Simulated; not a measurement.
# LuErNiO5Ba, a composed functional +U: a self-consistent calculation at fixed positions

Program: an electronic-structure code (development build), plane waves with its own PAW datasets. The cell is a crystal's, with a point defect. It was generated, and needn't be a real material.

## Input

Lengths are in Å, energies in eV and positions fractional. Keys for the starting density, mixing and convergence are left out.

```yaml
crystal:
  lattice:
    - [0.014007, 5.777337, -0.004995]
    - [3.745931, 0.009086, -0.006121]
    - [1.88926, 2.898129, -5.700222]
  atoms:
    - { symbol: Lu, position: [0.233951, 0.192792, 0.573802] }
    - { symbol: Er, position: [0.805218, 0.76728, 0.42064] }
    - { symbol: Ni, position: [0.991498, 0.472469, 0.023921] }
    - { symbol: O, position: [0.387787, 0.612538, 0.707241] }
    - { symbol: O, position: [0.899954, 0.61164, 0.727216] }
    - { symbol: O, position: [0.598025, 0.326395, 0.285354] }
    - { symbol: O, position: [0.089996, 0.377968, 0.281917] }
    - { symbol: O, position: [0.000294, 0.023116, 0.998642] }
    - { symbol: Ba, position: [0.511931, 0.043611, 0.992588] }
kpoints:
  mp_grid: { grid: [4, 5, 3], shift: [0.5, 0.0, 0.5] }
magnetization:
  spin_polarized: false
scf:
  occupations: { method: fermi_dirac }
hamiltonian:
  pseudopotentials: { kind: paw }
  xc: { exchange: rpw86, correlation: pbe }
  hubbard:
    projectors: all-electron-ortho-atomic
    sites:
      - { species: Er, l: f, u_eff: 3.79 }
      - { species: Ni, l: d, u_eff: 6.34 }
basis:
  ecutwfc: 420
```

## Result

- Free energy: -41699.8944 eV per cell, -4633.3216 eV per atom (its zero depends on the PAW datasets)
- Energy extrapolated to zero smearing: -41699.8008 eV per cell
- Valence electrons: 105
- k-points at the start of the run: 30
- Spin: not polarised

Electrons near each atom are the smooth valence density's integral over a sphere (radii in Å: Lu 1.40, Er 1.40, Ni 1.38, O 0.95, Ba 1.40). The spheres may overlap, only waves up to 11 Å⁻¹ are summed, and the values aren't ionic charges.

| Atom | Electrons |
|---|---|
| Lu 1 | 23.00 |
| Er 2 | 20.11 |
| Ni 3 | 18.29 |
| O 4 | 5.66 |
| O 5 | 5.64 |
| O 6 | 5.70 |
| O 7 | 5.69 |
| O 8 | 5.80 |
| Ba 9 | 7.40 |

Eigenvalues of the Hubbard occupation matrices (for one spin):

- Er 2 4f: 0.02 0.72 0.99 1.00 1.00 1.00 1.00
- Ni 3 3d: 0.32 0.92 0.99 0.99 1.00

Long-wave Fourier components of the smooth valence density, as its integral over the cell times exp(-iG·r), in electrons:

| h k l | d, Å | Re | Im |
|---|---|---|---|
| 0 0 1 | 5.695 | -12.1 | -1.36 |
| 1 0 1 | 5.156 | 26.3 | 0.93 |
| 1 0 0 | 5.149 | 23.8 | -2.59 |
| 0 1 1 | 3.562 | -8.39 | 0.47 |
| 0 1 0 | 3.555 | -10.2 | -7.49 |
| 1 0 2 | 3.175 | -9.64 | -2.95 |
| 1 0 -1 | 3.170 | -6.26 | 8.30 |
| 1 1 1 | 3.150 | 20.3 | 0.01 |
| 1 -1 0 | 3.136 | 16.9 | -6.47 |
| 2 0 1 | 2.889 | 33.3 | -9.31 |
| 0 0 2 | 2.847 | 21.6 | -4.96 |
| 1 1 2 | 2.761 | -37.6 | -0.87 |
| 1 1 0 | 2.752 | -38.5 | -2.37 |
| 1 -1 -1 | 2.749 | -37.4 | 3.99 |

This state isn't known to be the ground state.
